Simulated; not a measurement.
# F12Sb2Mn, revPBE: a self-consistent calculation at fixed positions

Program: an electronic-structure code (development build), plane waves with its own PAW datasets. The cell is a slab in vacuum. It was generated, and needn't be a real material.

## Input

Lengths are in Å, energies in eV and positions fractional. Keys for the starting density, mixing and convergence are left out.

```yaml
crystal:
  lattice:
    - [9.363199, 0.0, 0.0]
    - [3.21338, 8.285947, 0.0]
    - [0.0, 0.0, 19.53679136]
  atoms:
    - { symbol: F, position: [0.461467, 0.456289, 0.52744073] }
    - { symbol: F, position: [0.697503, 0.586069, 0.55931938] }
    - { symbol: F, position: [0.624772, 0.175349, 0.56300823] }
    - { symbol: F, position: [0.518437, 0.879681, 0.53584365] }
    - { symbol: Sb, position: [0.564555, 0.256196, 0.49247629] }
    - { symbol: Sb, position: [0.088625, 0.746428, 0.47981256] }
    - { symbol: F, position: [0.681524, 0.085554, 0.43507656] }
    - { symbol: F, position: [0.969187, 0.961271, 0.51965611] }
    - { symbol: Mn, position: [0.809894, 0.530242, 0.47615925] }
    - { symbol: F, position: [0.035039, 0.402458, 0.55031657] }
    - { symbol: F, position: [0.122739, 0.671845, 0.56492344] }
    - { symbol: F, position: [0.384507, 0.237484, 0.47033301] }
    - { symbol: F, position: [0.279906, 0.789151, 0.47477347] }
    - { symbol: F, position: [0.73988, 0.310698, 0.49063281] }
    - { symbol: F, position: [0.898192, 0.709361, 0.47766819] }
kpoints:
  mp_grid: { grid: [2, 2, 1], shift: [0.0, 0.0, 0.0] }
magnetization:
  spin_polarized: true
scf:
  occupations: { method: fermi_dirac }
hamiltonian:
  pseudopotentials: { kind: paw }
  xc: revpbe
efield:
  axis: 3
  dipole_correction: true
basis:
  ecutwfc: 420
```

## Result

- Free energy: -26591.2109 eV per cell, -1772.7474 eV per atom (its zero depends on the PAW datasets)
- Energy extrapolated to zero smearing: -26591.1090 eV per cell
- Valence electrons: 129
- k-points at the start of the run: 4
- Spin: collinear
- Total spin moment of the cell: about 3.0 μB

Electrons near each atom are the smooth valence density's integral over a sphere (radii in Å: F 0.96, Sb 1.40, Mn 1.40). The spheres may overlap, only waves up to 11 Å⁻¹ are summed, and the values aren't ionic charges. The spin moments are the program's own, from other spheres that don't overlap.

| Atom | Electrons | Spin moment, μB |
|---|---|---|
| F 1 | 6.75 | 0.00 |
| F 2 | 6.59 | -0.01 |
| F 3 | 7.04 | 0.00 |
| F 4 | 6.37 | -0.72 |
| Sb 5 | 15.71 | 0.00 |
| Sb 6 | 13.84 | -0.03 |
| F 7 | 6.72 | 0.00 |
| F 8 | 6.67 | -0.03 |
| Mn 9 | 13.90 | 3.69 |
| F 10 | 6.48 | -0.30 |
| F 11 | 6.78 | -0.02 |
| F 12 | 6.75 | 0.00 |
| F 13 | 6.66 | -0.15 |
| F 14 | 6.76 | 0.01 |
| F 15 | 6.76 | -0.05 |

Long-wave Fourier components of the smooth valence density, as the integral over the cell of the density times exp(-iG·r), in electrons:

| h k l | d, Å | Re | Im |
|---|---|---|---|
| 0 0 1 | 19.537 | -124 | 2.87 |
| 0 0 2 | 9.768 | 111 | -4.79 |
| 1 0 0 | 8.730 | -2.03 | 22.3 |
| 0 1 0 | 8.286 | -16.9 | 3.46 |
| 1 0 1 | 7.970 | 2.66 | -21.7 |
| 1 0 -1 | 7.970 | 1.08 | -20.8 |
| 0 1 1 | 7.628 | 15.8 | -6.98 |
| 0 1 -1 | 7.628 | 17.1 | 0.21 |
| 1 1 0 | 7.519 | 11.0 | 28.1 |
| 1 1 1 | 7.017 | -8.87 | -27.1 |
| 1 1 -1 | 7.017 | -13.1 | -26.3 |
| 0 0 3 | 6.512 | -91.9 | 5.03 |
| 1 0 2 | 6.509 | -2.86 | 19.6 |
| 1 0 -2 | 6.509 | 0.02 | 17.4 |

This state isn't known to be the ground state.
